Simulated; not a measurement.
# Ba2Mg2F8, r2SCAN: a self-consistent calculation at fixed positions

Program: an electronic-structure code (development build), plane waves with its own PAW datasets. The cell matches entry 2104454 of the Crystallography Open Database, at 0.981 times its volume per atom.

## Input

Lengths are in Å, energies in eV and positions fractional. Keys for the starting density, mixing and convergence are left out.

```yaml
crystal:
  lattice:
    - [4.092182, 0.0, 0.0]
    - [2.046091, -7.191168, 0.0]
    - [0.0, 0.0, -5.775309]
  atoms:
    - { symbol: Ba, position: [0.85166, 0.29668, 0.46223] }
    - { symbol: Ba, position: [0.14834, 0.70332, 0.96223] }
    - { symbol: Mg, position: [0.41439, 0.17122, 0.0] }
    - { symbol: Mg, position: [0.58561, 0.82878, 0.5] }
    - { symbol: F, position: [0.30408, 0.39184, 0.1956] }
    - { symbol: F, position: [0.69592, 0.60816, 0.6956] }
    - { symbol: F, position: [0.33451, 0.33098, 0.7337] }
    - { symbol: F, position: [0.66549, 0.66902, 0.2337] }
    - { symbol: F, position: [0.47488, 0.05024, 0.3098] }
    - { symbol: F, position: [0.52512, 0.94976, 0.8098] }
    - { symbol: F, position: [0.92137, 0.15726, 0.0084] }
    - { symbol: F, position: [0.07863, 0.84274, 0.5084] }
kpoints:
  mp_grid: { grid: [5, 3, 3], shift: [0.5, 0.5, 0.0] }
magnetization:
  spin_polarized: false
scf:
  occupations: { method: fermi_dirac }
  lower_state_search: "off"
hamiltonian:
  pseudopotentials: { kind: paw }
  xc: r2scan
basis:
  ecutwfc: 500
```

## Result

- Free energy: -22284.7484 eV per cell, -1857.0624 eV per atom (its zero depends on the PAW datasets)
- Energy extrapolated to zero smearing: -22284.7484 eV per cell
- Valence electrons: 96
- k-points at the start of the run: 16
- Spin: not polarised

Electrons near each atom are the smooth valence density's integral over a sphere (radii in Å: Ba 1.40, Mg 1.40, F 0.96). The spheres may overlap, only waves up to 11 Å⁻¹ are summed, and the values aren't ionic charges.

| Atom | Electrons |
|---|---|
| Ba 1 | 7.35 |
| Ba 2 | 7.35 |
| Mg 3 | 10.03 |
| Mg 4 | 10.03 |
| F 5 | 6.79 |
| F 6 | 6.79 |
| F 7 | 6.78 |
| F 8 | 6.78 |
| F 9 | 6.80 |
| F 10 | 6.80 |
| F 11 | 6.76 |
| F 12 | 6.76 |

Long-wave Fourier components of the smooth valence density, as its integral over the cell times exp(-iG·r), in electrons:

| h k l | d, Å | Re | Im |
|---|---|---|---|
| 0 1 0 | 7.191 | 7.21 | 0.00 |
| 0 1 1 | 4.503 | -3.37 | -14.2 |
| 0 1 -1 | 4.503 | 3.37 | -14.2 |
| 1 0 0 | 3.936 | -19.1 | 0.00 |
| 1 1 0 | 3.936 | -19.1 | 0.00 |
| 0 2 0 | 3.596 | -14.8 | 0.00 |
| 1 0 1 | 3.252 | -0.25 | -10.2 |
| 1 0 -1 | 3.252 | 0.25 | -10.2 |
| 1 1 1 | 3.252 | 0.25 | 10.2 |
| 1 1 -1 | 3.252 | -0.25 | 10.2 |
| 1 2 0 | 3.112 | 5.64 | 0.00 |
| 1 -1 0 | 3.112 | 5.64 | 0.00 |
| 0 2 1 | 3.052 | -4.98 | -20.9 |
| 0 2 -1 | 3.052 | 4.98 | -20.9 |

This state isn't known to be the ground state.
